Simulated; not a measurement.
# W4In8, a composed functional +U: a self-consistent calculation at fixed positions

Program: an electronic-structure code (development build), plane waves with its own PAW datasets. The cell is a known structure type with other elements put in, at an estimated volume. It was generated, and needn't be a real material.

## Input

Lengths are in Å, energies in eV and positions fractional. Keys for the starting density, mixing and convergence are left out.

```yaml
crystal:
  lattice:
    - [5.88843, 0.0, 0.0]
    - [0.0, 3.276974, 0.0]
    - [0.0, 0.0, 13.188508]
  atoms:
    - { symbol: W, position: [0.5414, 0.0, 0.9851] }
    - { symbol: W, position: [0.4586, 0.5, 0.4851] }
    - { symbol: W, position: [0.9005, 0.5, 0.0] }
    - { symbol: W, position: [0.0995, 0.0, 0.5] }
    - { symbol: In, position: [0.2941, 0.5, 0.0965] }
    - { symbol: In, position: [0.7059, 0.0, 0.5965] }
    - { symbol: In, position: [0.3559, 0.0, 0.3449] }
    - { symbol: In, position: [0.6441, 0.5, 0.8449] }
    - { symbol: In, position: [0.8517, 0.5, 0.3893] }
    - { symbol: In, position: [0.1483, 0.0, 0.8893] }
    - { symbol: In, position: [0.8002, 0.0, 0.14] }
    - { symbol: In, position: [0.1998, 0.5, 0.64] }
kpoints:
  mp_grid: { grid: [3, 6, 2], shift: [0.0, 0.0, 0.5] }
magnetization:
  spin_polarized: false
scf:
  occupations: { method: gaussian, width: 0.0118 }
  lower_state_search: "off"
hamiltonian:
  pseudopotentials: { kind: paw }
  xc:
    exchange: { pbe: { weight: 1.0, kappa: 0.887, mu: 0.1784 } }
    correlation: lyp
  hubbard:
    projectors: all-electron-ortho-atomic
    sites: [{ species: In, l: d, u_eff: 8.77 }]
basis:
  ecutwfc: 420
```

## Result

- Free energy: -85725.8723 eV per cell, -7143.8227 eV per atom (its zero depends on the PAW datasets)
- Energy extrapolated to zero smearing: -85725.8718 eV per cell
- Valence electrons: 160
- k-points at the start of the run: 8
- Spin: not polarised

Electrons near each atom are the smooth valence density's integral over a sphere (radii in Å: W 1.40, In 1.40). The spheres may overlap, only waves up to 11 Å⁻¹ are summed, and the values aren't ionic charges.

| Atom | Electrons |
|---|---|
| W 1 | 12.96 |
| W 2 | 12.96 |
| W 3 | 12.97 |
| W 4 | 12.97 |
| In 5 | 11.75 |
| In 6 | 11.75 |
| In 7 | 11.83 |
| In 8 | 11.83 |
| In 9 | 11.75 |
| In 10 | 11.75 |
| In 11 | 11.83 |
| In 12 | 11.83 |

Eigenvalues of the Hubbard occupation matrices (for one spin):

- In 5 4d: 1.00 1.00 1.00 1.00 1.00
- In 6 4d: 1.00 1.00 1.00 1.00 1.00
- In 7 4d: 1.00 1.00 1.00 1.00 1.00
- In 8 4d: 1.00 1.00 1.00 1.00 1.00
- In 9 4d: 1.00 1.00 1.00 1.00 1.00
- In 10 4d: 1.00 1.00 1.00 1.00 1.00
- In 11 4d: 1.00 1.00 1.00 1.00 1.00
- In 12 4d: 1.00 1.00 1.00 1.00 1.00

Long-wave Fourier components of the smooth valence density, as its integral over the cell times exp(-iG·r), in electrons:

| h k l | d, Å | Re | Im |
|---|---|---|---|
| 0 0 2 | 6.594 | 47.5 | 4.40 |
| 1 0 0 | 5.888 | -3.33 | 0.00 |
| 1 0 1 | 5.377 | 0.48 | 11.5 |
| 1 0 -1 | 5.377 | -0.48 | 11.5 |
| 1 0 2 | 4.392 | 0.70 | -4.43 |
| 1 0 -2 | 4.392 | 0.70 | 4.43 |
| 1 0 3 | 3.523 | -0.34 | -1.97 |
| 1 0 -3 | 3.523 | 0.34 | -1.97 |
| 0 0 4 | 3.297 | -23.2 | -4.21 |
| 0 1 1 | 3.180 | 0.28 | -4.63 |
| 0 1 -1 | 3.180 | 0.28 | 4.63 |
| 2 0 0 | 2.944 | -15.4 | 0.00 |
| 1 0 4 | 2.877 | -4.09 | 8.59 |
| 1 0 -4 | 2.877 | -4.09 | -8.59 |

This state isn't known to be the ground state.
